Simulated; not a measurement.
# Ni4Br4, r2SCAN: a self-consistent calculation at fixed positions

Program: an electronic-structure code (development build), plane waves with its own PAW datasets. The cell is a known structure type with other elements put in, at an estimated volume. It was generated, and needn't be a real material.

## Input

Lengths are in Å, energies in eV and positions fractional. Keys for the starting density, mixing and convergence are left out.

```yaml
crystal:
  lattice:
    - [-3.243323, 3.243323, 4.323807]
    - [3.243323, -3.243323, 4.323807]
    - [3.243323, 3.243323, -4.323807]
  atoms:
    - { symbol: Ni, position: [0.0, 0.0, 0.0] }
    - { symbol: Ni, position: [0.0, 0.5, 0.0] }
    - { symbol: Ni, position: [0.5, 0.0, 0.5] }
    - { symbol: Ni, position: [0.0, 0.0, 0.5] }
    - { symbol: Br, position: [0.43, 0.18, 0.25] }
    - { symbol: Br, position: [0.18, 0.43, 0.75] }
    - { symbol: Br, position: [0.57, 0.82, 0.75] }
    - { symbol: Br, position: [0.82, 0.57, 0.25] }
kpoints:
  mp_grid: { grid: [4, 4, 4], shift: [0.5, 0.5, 0.5] }
magnetization:
  spin_polarized: false
scf:
  occupations: { method: fermi_dirac, width: 0.0126 }
  lower_state_search: "off"
hamiltonian:
  pseudopotentials: { kind: paw }
  xc: r2scan
basis:
  ecutwfc: 500
```

## Result

- Free energy: -34551.2080 eV per cell, -4318.9010 eV per atom (its zero depends on the PAW datasets)
- Energy extrapolated to zero smearing: -34551.2060 eV per cell
- Valence electrons: 100
- k-points at the start of the run: 11
- Spin: not polarised

Electrons near each atom are the smooth valence density's integral over a sphere (radii in Å: Ni 1.38, Br 1.40). The spheres may overlap, only waves up to 11 Å⁻¹ are summed, and the values aren't ionic charges.

| Atom | Electrons |
|---|---|
| Ni 1 | 17.46 |
| Ni 2 | 17.46 |
| Ni 3 | 17.46 |
| Ni 4 | 17.46 |
| Br 5 | 6.23 |
| Br 6 | 6.23 |
| Br 7 | 6.23 |
| Br 8 | 6.23 |

Long-wave Fourier components of the smooth valence density, as its integral over the cell times exp(-iG·r), in electrons:

| h k l | d, Å | Re | Im |
|---|---|---|---|
| 0 1 0 | 5.189 | 27.3 | 0.00 |
| 0 1 -1 | 5.189 | -27.3 | 0.00 |
| 1 0 0 | 5.189 | 27.3 | 0.00 |
| 1 0 -1 | 5.189 | 27.3 | 0.00 |
| 1 -1 1 | 3.243 | -12.9 | 0.00 |
| 1 -1 -1 | 3.243 | 12.9 | 0.00 |
| 0 2 -1 | 3.146 | 9.55 | 0.00 |
| 1 1 0 | 3.146 | -9.55 | 0.00 |
| 1 1 -2 | 3.146 | 9.55 | 0.00 |
| 2 0 -1 | 3.146 | -9.55 | 0.00 |
| 0 1 1 | 2.750 | -28.2 | 0.00 |
| 0 1 -2 | 2.750 | 28.2 | 0.00 |
| 1 0 1 | 2.750 | 28.2 | 0.00 |
| 1 0 -2 | 2.750 | 28.2 | 0.00 |

This state isn't known to be the ground state.
